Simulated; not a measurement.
# HSnGaCa, a composed functional: a self-consistent calculation at fixed positions

Program: an electronic-structure code (development build), plane waves with its own PAW datasets. The cell is strained, with displaced atoms. It was generated, and needn't be a real material.

## Input

Lengths are in Å, energies in eV and positions fractional. Keys for the starting density, mixing and convergence are left out.

```yaml
crystal:
  lattice:
    - [2.360951, 3.969496, -0.045361]
    - [-2.220296, 3.888288, -0.002629]
    - [-0.048411, -0.031388, 5.057652]
  atoms:
    - { symbol: H, position: [0.684205, 0.682143, 0.973958] }
    - { symbol: Sn, position: [0.357125, 0.311722, 0.422115] }
    - { symbol: Ga, position: [0.647477, 0.664092, 0.582196] }
    - { symbol: Ca, position: [0.007241, 0.993421, 0.99963] }
kpoints:
  mp_grid: { grid: [3, 3, 2], shift: [0, 0, 0] }
magnetization:
  spin_polarized: false
scf:
  occupations: { method: fermi_dirac, width: 0.0183 }
hamiltonian:
  pseudopotentials: { kind: paw }
  xc:
    exchange: pbe
    correlation: pbe
    exx: { coeff: 0.169, omega: 0.273 }
basis:
  ecutwfc: 420
```

## Result

The hybrid ran on the mesh above. Its free energy and density were then corrected to a 5×5×4 mesh, by adding the change that a PBE run showed between the two meshes.

- Free energy: -11644.6884 eV per cell, -2911.1721 eV per atom (its zero depends on the PAW datasets)
- Valence electrons: 38
- k-points at the start of the run: 10
- Spin: not polarised

Electrons near each atom are the smooth valence density's integral over a sphere (radii in Å: H 0.66, Sn 1.40, Ga 1.40, Ca 1.40). The spheres may overlap, only waves up to 11 Å⁻¹ are summed, and the values aren't ionic charges.

| Atom | Electrons |
|---|---|
| H 1 | 0.60 |
| Sn 2 | 12.33 |
| Ga 3 | 11.94 |
| Ca 4 | 8.27 |

Long-wave Fourier components of the smooth valence density, as its integral over the cell times exp(-iG·r), in electrons:

| h k l | d, Å | Re | Im |
|---|---|---|---|
| 0 0 1 | 5.057 | -11.1 | 0.37 |
| 1 0 0 | 4.018 | -6.13 | 0.84 |
| 1 1 0 | 3.927 | -2.68 | -1.43 |
| 0 1 0 | 3.896 | -2.78 | 0.61 |
| 1 0 -1 | 3.180 | 22.0 | 0.09 |
| 1 1 -1 | 3.119 | 4.07 | 0.27 |
| 1 0 1 | 3.112 | 7.98 | -0.52 |
| 0 1 1 | 3.101 | 4.60 | -0.02 |
| 1 1 1 | 3.084 | 19.5 | 0.60 |
| 0 1 -1 | 3.071 | 19.8 | 1.68 |
| 0 0 2 | 2.528 | 13.5 | -1.14 |
| 2 1 0 | 2.308 | 18.4 | 0.57 |
| 1 -1 0 | 2.289 | 18.3 | -1.30 |
| 1 2 0 | 2.239 | 18.0 | 1.86 |

This state isn't known to be the ground state.
